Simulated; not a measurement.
# Yb4Ge4Ni4, r2SCAN: a self-consistent calculation at fixed positions

Program: an electronic-structure code (development build), plane waves with its own PAW datasets. The cell is a known structure type with other elements put in, then strained and with its atoms displaced. It was generated, and needn't be a real material.

## Input

Lengths are in Å, energies in eV and positions fractional. Keys for the starting density, mixing and convergence are left out.

```yaml
crystal:
  lattice:
    - [6.554428, 0.001364, -0.017873]
    - [0.000857, 4.086899, 0.015999]
    - [-0.020165, 0.028737, 7.402498]
  atoms:
    - { symbol: Yb, position: [0.994345, 0.264515, 0.687933] }
    - { symbol: Yb, position: [0.509047, 0.75352, 0.193069] }
    - { symbol: Yb, position: [0.487055, 0.243515, 0.80761] }
    - { symbol: Yb, position: [0.007726, 0.746372, 0.31279] }
    - { symbol: Ge, position: [0.210699, 0.256229, 0.120415] }
    - { symbol: Ge, position: [0.286497, 0.758143, 0.613038] }
    - { symbol: Ge, position: [0.710256, 0.24125, 0.376332] }
    - { symbol: Ge, position: [0.79282, 0.745862, 0.88894] }
    - { symbol: Ni, position: [0.343778, 0.24266, 0.438926] }
    - { symbol: Ni, position: [0.156673, 0.744136, 0.941715] }
    - { symbol: Ni, position: [0.840828, 0.256016, 0.058935] }
    - { symbol: Ni, position: [0.660463, 0.7443, 0.561323] }
kpoints:
  mp_grid: { grid: [3, 5, 3], shift: [0.0, 0.0, 0.5] }
magnetization:
  spin_polarized: false
scf:
  occupations: { method: fermi_dirac }
  lower_state_search: standard
hamiltonian:
  pseudopotentials: { kind: paw }
  xc: r2scan
basis:
  ecutwfc: 500
```

## Result

- Free energy: -95823.9528 eV per cell, -7985.3294 eV per atom (its zero depends on the PAW datasets)
- Energy extrapolated to zero smearing: -95823.6787 eV per cell
- Valence electrons: 224
- k-points at the start of the run: 23
- Spin: not polarised

Electrons near each atom are the smooth valence density's integral over a sphere (radii in Å: Yb 1.40, Ge 1.40, Ni 1.38). The spheres may overlap, only waves up to 11 Å⁻¹ are summed, and the values aren't ionic charges.

| Atom | Electrons |
|---|---|
| Yb 1 | 22.17 |
| Yb 2 | 22.19 |
| Yb 3 | 22.17 |
| Yb 4 | 22.18 |
| Ge 5 | 13.36 |
| Ge 6 | 13.35 |
| Ge 7 | 13.37 |
| Ge 8 | 13.33 |
| Ni 9 | 17.87 |
| Ni 10 | 17.83 |
| Ni 11 | 17.86 |
| Ni 12 | 17.80 |

Long-wave Fourier components of the smooth valence density, as the integral over the cell of the density times exp(-iG·r), in electrons:

| h k l | d, Å | Re | Im |
|---|---|---|---|
| 0 0 1 | 7.402 | -0.85 | -1.25 |
| 1 0 0 | 6.554 | 0.60 | -0.56 |
| 1 0 -1 | 4.920 | 10.6 | 0.18 |
| 1 0 1 | 4.894 | 12.6 | 1.41 |
| 0 1 0 | 4.087 | -1.51 | 0.12 |
| 0 0 2 | 3.701 | -5.77 | 0.08 |
| 0 1 1 | 3.590 | 15.5 | -1.45 |
| 0 1 -1 | 3.566 | -18.1 | 1.01 |
| 1 1 0 | 3.469 | -5.20 | 0.05 |
| 1 -1 0 | 3.467 | -3.36 | -1.90 |
| 2 0 0 | 3.277 | 9.66 | 0.54 |
| 1 0 -2 | 3.230 | 6.22 | 0.59 |
| 1 0 2 | 3.215 | -2.00 | 0.27 |
| 1 -1 -1 | 3.151 | -14.9 | 1.22 |

This state isn't known to be the ground state. Spin polarisation was switched off, and a magnetic state may lie much lower.
